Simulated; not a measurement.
# N2O2C2H8, a composed functional: a self-consistent calculation at fixed positions

Program: an electronic-structure code (development build), plane waves with its own PAW datasets. The system is an isolated atom, molecule or cluster in a periodic box.

## Input

Lengths are in Å, energies in eV and positions fractional. Keys for the starting density, mixing and convergence are left out.

```yaml
crystal:
  lattice:
    - [13.663306, 0.0, 0.0]
    - [0.0, 14.555391, 0.0]
    - [0.0, 0.0, 13.960333]
  atoms:
    - { symbol: "N", position: [0.482989666, 0.593092802, 0.494218148] }
    - { symbol: O, position: [0.390929446, 0.601745655, 0.463958129] }
    - { symbol: O, position: [0.481609183, 0.532926037, 0.574983068] }
    - { symbol: C, position: [0.570097664, 0.476527567, 0.569109615] }
    - { symbol: C, position: [0.552927042, 0.401603578, 0.496897377] }
    - { symbol: "N", position: [0.582991331, 0.434557706, 0.40253781] }
    - { symbol: H, position: [0.510912974, 0.652748771, 0.513387244] }
    - { symbol: H, position: [0.369923458, 0.540799778, 0.432168193] }
    - { symbol: H, position: [0.630076542, 0.518163858, 0.55116208] }
    - { symbol: H, position: [0.578693666, 0.44999272, 0.637947222] }
    - { symbol: H, position: [0.480767482, 0.385683291, 0.49439443] }
    - { symbol: H, position: [0.599116374, 0.347251229, 0.520230294] }
    - { symbol: H, position: [0.518307693, 0.441709767, 0.362052778] }
    - { symbol: H, position: [0.614941928, 0.383227632, 0.364854357] }
kpoints:
  mp_grid: { grid: [1, 1, 1], shift: [0.0, 0.0, 0.0] }
magnetization:
  spin_polarized: false
scf:
  occupations: { method: fixed }
  lower_state_search: "off"
hamiltonian:
  pseudopotentials: { kind: paw }
  xc: { exchange: { b88: 0.65, rpbe: 0.35 }, correlation: lyp }
basis:
  ecutwfc: 420
```

## Result

- Free energy: -2537.3831 eV per cell, -181.2417 eV per atom (its zero depends on the PAW datasets)
- Valence electrons: 38
- k-points at the start of the run: 1
- Spin: not polarised

Electrons near each atom are the smooth valence density's integral over a sphere (radii in Å: N 1.02, O 0.95, C 1.06, H 0.66). The spheres may overlap, only waves up to 11 Å⁻¹ are summed, and the values aren't ionic charges.

| Atom | Electrons |
|---|---|
| N 1 | 5.74 |
| O 2 | 5.98 |
| O 3 | 5.89 |
| C 4 | 4.83 |
| C 5 | 4.90 |
| N 6 | 5.43 |
| H 7 | 1.03 |
| H 8 | 0.90 |
| H 9 | 0.94 |
| H 10 | 0.96 |
| H 11 | 1.00 |
| H 12 | 0.93 |
| H 13 | 0.92 |
| H 14 | 0.99 |

Long-wave Fourier components of the smooth valence density, as its integral over the cell times exp(-iG·r), in electrons:

| h k l | d, Å | Re | Im |
|---|---|---|---|
| 0 1 0 | 14.555 | -32.6 | 1.22 |
| 0 0 1 | 13.960 | -34.0 | -0.69 |
| 1 0 0 | 13.663 | -33.4 | 2.13 |
| 0 1 1 | 10.075 | 28.0 | -1.68 |
| 0 1 -1 | 10.075 | 29.9 | -1.85 |
| 1 1 0 | 9.962 | 34.3 | -3.13 |
| 1 -1 0 | 9.962 | 23.0 | -1.09 |
| 1 0 1 | 9.765 | 29.9 | -1.17 |
| 1 0 -1 | 9.765 | 29.9 | -1.34 |
| 1 1 1 | 8.109 | -29.6 | 2.03 |
| 1 1 -1 | 8.109 | -31.5 | 3.57 |
| 1 -1 1 | 8.109 | -21.4 | 1.39 |
| 1 -1 -1 | 8.109 | -19.6 | -1.67 |
| 0 2 0 | 7.278 | 19.3 | -2.00 |

This state isn't known to be the ground state.
